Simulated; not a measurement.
# Ge4Sc2, HSE06: a self-consistent calculation at fixed positions

Program: an electronic-structure code (development build), plane waves with its own PAW datasets. The cell is a known structure type with other elements put in, then strained and with its atoms displaced. It was generated, and needn't be a real material.

## Input

Lengths are in Å, energies in eV and positions fractional. Keys for the starting density, mixing and convergence are left out.

```yaml
crystal:
  lattice:
    - [3.828371, 0.039426, 0.026727]
    - [1.836282, -7.684182, -0.061097]
    - [-0.026524, -0.037398, -3.832251]
  atoms:
    - { symbol: Ge, position: [0.737911, 0.460188, 0.784142] }
    - { symbol: Ge, position: [0.24437, 0.546011, 0.238882] }
    - { symbol: Sc, position: [0.093824, 0.784386, 0.773341] }
    - { symbol: Sc, position: [0.874162, 0.21491, 0.259684] }
    - { symbol: Ge, position: [0.408574, 0.107053, 0.787407] }
    - { symbol: Ge, position: [0.55788, 0.89705, 0.284177] }
kpoints:
  mp_grid: { grid: [3, 2, 3], shift: [0, 0, 0] }
magnetization:
  spin_polarized: false
scf:
  occupations: { method: gaussian, width: 0.0578 }
hamiltonian:
  pseudopotentials: { kind: paw }
  xc: hse06
basis:
  ecutwfc: 420
```

## Result

The hybrid ran on the mesh above. Its free energy and density were then corrected to a 5×3×5 mesh, by adding the change that a PBE run showed between the two meshes.

- Free energy: -21458.0310 eV per cell, -3576.3385 eV per atom (its zero depends on the PAW datasets)
- Valence electrons: 78
- k-points at the start of the run: 10
- Spin: not polarised

Electrons near each atom are the smooth valence density's integral over a sphere (radii in Å: Ge 1.40, Sc 1.40). The spheres may overlap, only waves up to 11 Å⁻¹ are summed, and the values aren't ionic charges.

| Atom | Electrons |
|---|---|
| Ge 1 | 12.93 |
| Ge 2 | 12.95 |
| Sc 3 | 9.59 |
| Sc 4 | 9.58 |
| Ge 5 | 13.08 |
| Ge 6 | 13.08 |

Long-wave Fourier components of the smooth valence density, as its integral over the cell times exp(-iG·r), in electrons:

| h k l | d, Å | Re | Im |
|---|---|---|---|
| 0 1 0 | 7.702 | -0.26 | 0.23 |
| 0 2 0 | 3.851 | 10.4 | -0.94 |
| 0 0 1 | 3.831 | 3.98 | -0.34 |
| 1 0 0 | 3.732 | -8.19 | -0.90 |
| 1 1 0 | 3.697 | -3.28 | -0.52 |
| 0 1 1 | 3.457 | 1.82 | -1.96 |
| 0 1 -1 | 3.404 | -7.04 | -1.66 |
| 1 -1 0 | 3.099 | -19.1 | -1.94 |
| 1 2 0 | 3.039 | -28.6 | -1.77 |
| 0 2 1 | 2.743 | 4.93 | -3.14 |
| 1 0 -1 | 2.698 | 3.12 | -1.83 |
| 0 2 -1 | 2.690 | -1.51 | -2.65 |
| 1 1 -1 | 2.672 | -6.04 | 0.73 |
| 1 0 1 | 2.650 | -2.42 | -0.68 |

This state isn't known to be the ground state.
